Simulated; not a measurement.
# Ru2Ce2Si2Ge2Hf2S2, PBE: a self-consistent calculation at fixed positions

Program: an electronic-structure code (development build), plane waves with its own PAW datasets. The cell is a stack of two films. It was generated, and needn't be a real material.

## Input

Lengths are in Å, energies in eV and positions fractional. Keys for the starting density, mixing and convergence are left out.

```yaml
crystal:
  lattice:
    - [7.550745, -0.008963, 0.00219]
    - [0.004717, -3.964622, -0.005986]
    - [0.002568, 0.013334, 8.897235]
  atoms:
    - { symbol: Ru, position: [0.054097, 0.329556, 0.130506] }
    - { symbol: Ru, position: [0.06238, 0.921631, 0.356146] }
    - { symbol: Ce, position: [0.724872, 0.349829, 0.341296] }
    - { symbol: Ce, position: [0.360784, 0.86461, 0.117017] }
    - { symbol: Si, position: [0.195686, 0.416414, 0.357909] }
    - { symbol: Si, position: [0.844815, 0.877377, 0.109569] }
    - { symbol: Ge, position: [0.283118, 0.827614, 0.634535] }
    - { symbol: Ge, position: [0.274959, 0.35571, 0.835158] }
    - { symbol: Hf, position: [0.533845, 0.339752, 0.629024] }
    - { symbol: Hf, position: [0.009746, 0.855404, 0.810949] }
    - { symbol: S, position: [0.86491, 0.321516, 0.615348] }
    - { symbol: S, position: [0.609957, 0.879199, 0.846185] }
kpoints:
  mp_grid: { grid: [3, 5, 2], shift: [0.0, 0.0, 0.0] }
magnetization:
  spin_polarized: false
scf:
  occupations: { method: fermi_dirac }
  lower_state_search: "off"
hamiltonian:
  pseudopotentials: { kind: paw }
  xc: pbe
basis:
  ecutwfc: 420
```

## Result

- Free energy: -68019.8749 eV per cell, -5668.3229 eV per atom (its zero depends on the PAW datasets)
- Energy extrapolated to zero smearing: -68019.5845 eV per cell
- Valence electrons: 156
- k-points at the start of the run: 16
- Spin: not polarised

Electrons near each atom are the smooth valence density's integral over a sphere (radii in Å: Ru 1.40, Ce 1.40, Si 1.40, Ge 1.40, Hf 1.40, S 1.32). The spheres may overlap, only waves up to 11 Å⁻¹ are summed, and the values aren't ionic charges.

| Atom | Electrons |
|---|---|
| Ru 1 | 15.28 |
| Ru 2 | 15.42 |
| Ce 3 | 9.44 |
| Ce 4 | 9.32 |
| Si 5 | 3.97 |
| Si 6 | 3.32 |
| Ge 7 | 13.09 |
| Ge 8 | 13.06 |
| Hf 9 | 24.02 |
| Hf 10 | 23.78 |
| S 11 | 5.41 |
| S 12 | 5.25 |

Long-wave Fourier components of the smooth valence density, as its integral over the cell times exp(-iG·r), in electrons:

| h k l | d, Å | Re | Im |
|---|---|---|---|
| 0 0 1 | 8.897 | -7.21 | 26.4 |
| 1 0 0 | 7.551 | 17.6 | -23.4 |
| 1 0 1 | 5.759 | 25.5 | -25.3 |
| 1 0 -1 | 5.755 | 11.1 | 6.84 |
| 0 0 2 | 4.449 | -30.5 | -8.92 |
| 0 1 0 | 3.965 | 6.05 | -5.80 |
| 1 0 2 | 3.834 | -16.8 | 36.6 |
| 1 0 -2 | 3.832 | -11.6 | -25.3 |
| 2 0 0 | 3.775 | 25.2 | -13.5 |
| 0 1 -1 | 3.625 | 10.3 | 8.02 |
| 0 1 1 | 3.617 | -1.68 | 6.89 |
| 1 1 0 | 3.514 | 32.2 | 13.4 |
| 1 -1 0 | 3.507 | 9.87 | -27.2 |
| 2 0 1 | 3.476 | -5.68 | 14.8 |

This state isn't known to be the ground state.
